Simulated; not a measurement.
# PtC2, PBE: a self-consistent calculation at fixed positions

Program: an electronic-structure code (development build), plane waves with its own PAW datasets. The cell is a known structure type with other elements put in, at an estimated volume. It was generated, and needn't be a real material.

## Input

Lengths are in Å, energies in eV and positions fractional. Keys for the starting density, mixing and convergence are left out.

```yaml
crystal:
  lattice:
    - [1.8669, 3.233564, 0.0]
    - [-1.8669, 3.233564, 0.0]
    - [0.0, 0.0, 2.373541]
  atoms:
    - { symbol: Pt, position: [0.0, 0.0, 0.0] }
    - { symbol: C, position: [0.3333, 0.3334, 0.5] }
    - { symbol: C, position: [0.6666, 0.6667, 0.5] }
kpoints:
  mp_grid: { grid: [6, 6, 7], shift: [0.0, 0.0, 0.0] }
magnetization:
  spin_polarized: false
scf:
  occupations: { method: gaussian, width: 0.0617 }
  lower_state_search: "off"
hamiltonian:
  pseudopotentials: { kind: paw }
  xc: pbe
basis:
  ecutwfc: 420
```

## Result

- Free energy: -13015.0720 eV per cell, -4338.3573 eV per atom (its zero depends on the PAW datasets)
- Energy extrapolated to zero smearing: -13015.0684 eV per cell
- Valence electrons: 26
- k-points at the start of the run: 52
- Spin: not polarised

Electrons near each atom are the smooth valence density's integral over a sphere (radii in Å: Pt 1.40, C 1.06). The spheres may overlap, only waves up to 11 Å⁻¹ are summed, and the values aren't ionic charges.

| Atom | Electrons |
|---|---|
| Pt 1 | 17.40 |
| C 2 | 3.39 |
| C 3 | 3.39 |

Long-wave Fourier components of the smooth valence density, as its integral over the cell times exp(-iG·r), in electrons:

| h k l | d, Å | Re | Im |
|---|---|---|---|
| 0 1 0 | 3.234 | 9.13 | 0.00 |
| 1 0 0 | 3.234 | 9.13 | 0.00 |
| 1 1 0 | 3.234 | 9.13 | 0.00 |
| 0 0 1 | 2.373 | 5.14 | 0.00 |
| 0 1 1 | 1.913 | 6.86 | 0.00 |
| 0 1 -1 | 1.913 | 6.86 | 0.00 |
| 1 0 1 | 1.913 | 6.86 | 0.00 |
| 1 0 -1 | 1.913 | 6.86 | 0.00 |
| 1 1 1 | 1.913 | 6.86 | 0.00 |
| 1 1 -1 | 1.913 | 6.86 | 0.00 |
| 1 -1 0 | 1.867 | 7.43 | 0.00 |
| 1 2 0 | 1.867 | 7.43 | 0.00 |
| 2 1 0 | 1.867 | 7.43 | 0.00 |
| 0 2 0 | 1.617 | 3.56 | 0.00 |

This state isn't known to be the ground state.
